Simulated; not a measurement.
# Zn2Cr4S8, r2SCAN: a self-consistent calculation at fixed positions

Program: an electronic-structure code (development build), plane waves with its own PAW datasets. The cell is a known structure type with other elements put in, then strained and with its atoms displaced. It was generated, and needn't be a real material.

## Input

Lengths are in Å, energies in eV and positions fractional. Keys for the starting density, mixing and convergence are left out.

```yaml
crystal:
  lattice:
    - [0.061489, 4.946962, 5.073906]
    - [4.913878, 0.152215, 4.98318]
    - [4.988483, 4.930842, 0.07761]
  atoms:
    - { symbol: Zn, position: [0.990653, 0.99755, 0.015096] }
    - { symbol: Zn, position: [0.273027, 0.256422, 0.235646] }
    - { symbol: Cr, position: [0.605701, 0.64155, 0.627114] }
    - { symbol: Cr, position: [0.136702, 0.628942, 0.620206] }
    - { symbol: Cr, position: [0.625291, 0.633606, 0.156818] }
    - { symbol: Cr, position: [0.646059, 0.148432, 0.647913] }
    - { symbol: S, position: [0.362604, 0.403967, 0.381976] }
    - { symbol: S, position: [0.387092, 0.857983, 0.890168] }
    - { symbol: S, position: [0.380178, 0.369974, 0.873087] }
    - { symbol: S, position: [0.865702, 0.408964, 0.871271] }
    - { symbol: S, position: [0.828595, 0.424387, 0.357757] }
    - { symbol: S, position: [0.844201, 0.867019, 0.867186] }
    - { symbol: S, position: [0.413751, 0.869674, 0.377775] }
    - { symbol: S, position: [0.875304, 0.842988, 0.406437] }
kpoints:
  mp_grid: { grid: [3, 3, 3], shift: [0.0, 0.0, 0.0] }
magnetization:
  spin_polarized: false
scf:
  occupations: { method: fermi_dirac, width: 0.0849 }
  lower_state_search: "off"
hamiltonian:
  pseudopotentials: { kind: paw }
  xc: r2scan
basis:
  ecutwfc: 500
```

## Result

- Free energy: -27433.3640 eV per cell, -1959.5260 eV per atom (its zero depends on the PAW datasets)
- Energy extrapolated to zero smearing: -27433.1759 eV per cell
- Valence electrons: 128
- k-points at the start of the run: 14
- Spin: not polarised

Electrons near each atom are the smooth valence density's integral over a sphere (radii in Å: Zn 1.40, Cr 1.40, S 1.32). The spheres may overlap, only waves up to 11 Å⁻¹ are summed, and the values aren't ionic charges.

| Atom | Electrons |
|---|---|
| Zn 1 | 11.56 |
| Zn 2 | 11.89 |
| Cr 3 | 13.64 |
| Cr 4 | 13.46 |
| Cr 5 | 14.05 |
| Cr 6 | 13.66 |
| S 7 | 5.45 |
| S 8 | 5.41 |
| S 9 | 5.68 |
| S 10 | 5.42 |
| S 11 | 5.78 |
| S 12 | 5.67 |
| S 13 | 5.69 |
| S 14 | 5.48 |

Long-wave Fourier components of the smooth valence density, as the integral over the cell of the density times exp(-iG·r), in electrons:

| h k l | d, Å | Re | Im |
|---|---|---|---|
| 1 1 1 | 5.798 | -12.5 | -1.55 |
| 1 0 0 | 5.700 | -11.5 | 9.47 |
| 0 0 1 | 5.677 | -6.87 | 5.80 |
| 0 1 0 | 5.562 | -10.2 | 10.9 |
| 1 1 0 | 4.987 | 1.06 | 1.98 |
| 0 1 1 | 4.919 | 5.85 | -2.26 |
| 1 0 1 | 4.859 | 0.52 | 0.65 |
| 2 1 1 | 3.542 | 16.5 | -13.8 |
| 1 0 -1 | 3.508 | 17.8 | -1.11 |
| 1 1 2 | 3.506 | 17.5 | -3.29 |
| 1 2 1 | 3.496 | 19.6 | 3.21 |
| 0 1 -1 | 3.422 | 17.7 | -4.94 |
| 1 -1 0 | 3.410 | 18.2 | 1.78 |
| 2 2 1 | 3.031 | 16.0 | -23.9 |

This state isn't known to be the ground state. Spin polarisation was switched off, and a magnetic state may lie much lower.
